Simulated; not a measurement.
# CrB15N16, PBEsol: a self-consistent calculation at fixed positions

Program: an electronic-structure code (development build), plane waves with its own PAW datasets. The cell is a crystal's, with a point defect. It was generated, and needn't be a real material.

## Input

Lengths are in Å, energies in eV and positions fractional. Keys for the starting density, mixing and convergence are left out.

```yaml
crystal:
  lattice:
    - [-3.67334377, 3.67334377, 3.67334377]
    - [3.67334377, -3.67334377, 3.67334377]
    - [3.67334377, 3.67334377, -3.67334377]
  atoms:
    - { symbol: Cr, position: [0.0, 0.0, 0.0], spin: 3.0 }
    - { symbol: B, position: [0.0, 0.25, 0.75] }
    - { symbol: B, position: [0.0, 0.5, 0.5] }
    - { symbol: B, position: [0.0, 0.75, 0.25] }
    - { symbol: B, position: [0.25, 0.0, 0.75] }
    - { symbol: B, position: [0.25, 0.25, 0.5] }
    - { symbol: B, position: [0.25, 0.5, 0.25] }
    - { symbol: B, position: [0.25, 0.75, 0.0] }
    - { symbol: B, position: [0.5, 0.0, 0.5] }
    - { symbol: B, position: [0.5, 0.25, 0.25] }
    - { symbol: B, position: [0.5, 0.5, 0.0] }
    - { symbol: B, position: [0.5, 0.75, 0.75] }
    - { symbol: B, position: [0.75, 0.0, 0.25] }
    - { symbol: B, position: [0.75, 0.25, 0.0] }
    - { symbol: B, position: [0.75, 0.5, 0.75] }
    - { symbol: B, position: [0.75, 0.75, 0.5] }
    - { symbol: "N", position: [0.271417335, 0.271417335, 0.271417335] }
    - { symbol: "N", position: [0.25, 0.5, 0.0] }
    - { symbol: "N", position: [0.25, 0.75, 0.75] }
    - { symbol: "N", position: [0.25, 0.0, 0.5] }
    - { symbol: "N", position: [0.5, 0.25, 0.0] }
    - { symbol: "N", position: [0.5, 0.5, 0.75] }
    - { symbol: "N", position: [0.5, 0.75, 0.5] }
    - { symbol: "N", position: [0.5, 0.0, 0.25] }
    - { symbol: "N", position: [0.75, 0.25, 0.75] }
    - { symbol: "N", position: [0.75, 0.5, 0.5] }
    - { symbol: "N", position: [0.75, 0.75, 0.25] }
    - { symbol: "N", position: [0.728582665, 0.0, 0.0] }
    - { symbol: "N", position: [0.0, 0.25, 0.5] }
    - { symbol: "N", position: [0.0, 0.5, 0.25] }
    - { symbol: "N", position: [0.0, 0.728582665, 0.0] }
    - { symbol: "N", position: [0.0, 0.0, 0.728582665] }
kpoints:
  mp_grid: { grid: [4, 4, 4], shift: [0.5, 0.5, 0.5] }
magnetization:
  spin_polarized: true
scf:
  occupations: { method: fermi_dirac, width: 0.0416 }
hamiltonian:
  pseudopotentials: { kind: paw }
  xc: pbesol
basis:
  ecutwfc: 420
```

## Result

- Free energy: -11730.1428 eV per cell, -366.5670 eV per atom (its zero depends on the PAW datasets)
- Energy extrapolated to zero smearing: -11730.1172 eV per cell
- Valence electrons: 139
- k-points at the start of the run: 6
- Spin: collinear
- Total spin moment of the cell: about 1.1 μB

Electrons near each atom are the smooth valence density's integral over a sphere (radii in Å: Cr 1.40, B 1.15, N 1.02). The spheres may overlap, only waves up to 11 Å⁻¹ are summed, and the values aren't ionic charges. The spin moments are the program's own, from other spheres that don't overlap.

| Atom | Electrons | Spin moment, μB |
|---|---|---|
| Cr 1 | 16.26 | 0.73 |
| B 2 | 4.16 | 0.00 |
| B 3 | 4.07 | 0.00 |
| B 4 | 4.16 | 0.00 |
| B 5 | 4.16 | 0.00 |
| B 6 | 4.16 | 0.00 |
| B 7 | 4.16 | 0.00 |
| B 8 | 4.16 | 0.00 |
| B 9 | 4.07 | 0.00 |
| B 10 | 4.16 | 0.00 |
| B 11 | 4.07 | 0.00 |
| B 12 | 4.16 | 0.00 |
| B 13 | 4.16 | 0.00 |
| B 14 | 4.16 | 0.00 |
| B 15 | 4.16 | 0.00 |
| B 16 | 4.16 | 0.00 |
| N 17 | 5.56 | 0.00 |
| N 18 | 5.39 | 0.00 |
| N 19 | 5.39 | 0.00 |
| N 20 | 5.39 | 0.00 |
| N 21 | 5.39 | 0.00 |
| N 22 | 5.39 | 0.00 |
| N 23 | 5.39 | 0.00 |
| N 24 | 5.39 | 0.00 |
| N 25 | 5.39 | 0.00 |
| N 26 | 5.39 | 0.00 |
| N 27 | 5.39 | 0.00 |
| N 28 | 5.56 | 0.00 |
| N 29 | 5.39 | 0.00 |
| N 30 | 5.39 | 0.00 |
| N 31 | 5.56 | 0.00 |
| N 32 | 5.56 | 0.00 |

Long-wave Fourier components of the smooth valence density, as its integral over the cell times exp(-iG·r), in electrons:

| h k l | d, Å | Re | Im |
|---|---|---|---|
| 0 0 1 | 5.195 | 8.65 | 0.00 |
| 0 1 0 | 5.195 | 8.65 | 0.00 |
| 0 1 -1 | 5.195 | 8.65 | 0.00 |
| 1 0 0 | 5.195 | 8.65 | 0.00 |
| 1 0 -1 | 5.195 | 8.65 | 0.00 |
| 1 -1 0 | 5.195 | 8.65 | 0.00 |
| 1 1 -1 | 3.673 | 6.84 | 0.00 |
| 1 -1 1 | 3.673 | 6.84 | 0.00 |
| 1 -1 -1 | 3.673 | 6.84 | 0.00 |
| 0 1 1 | 2.999 | 7.41 | 0.93 |
| 0 1 -2 | 2.999 | 7.41 | 0.93 |
| 0 2 -1 | 2.999 | 7.41 | -0.93 |
| 1 0 1 | 2.999 | 7.41 | 0.93 |
| 1 0 -2 | 2.999 | 7.41 | 0.93 |

This state isn't known to be the ground state.
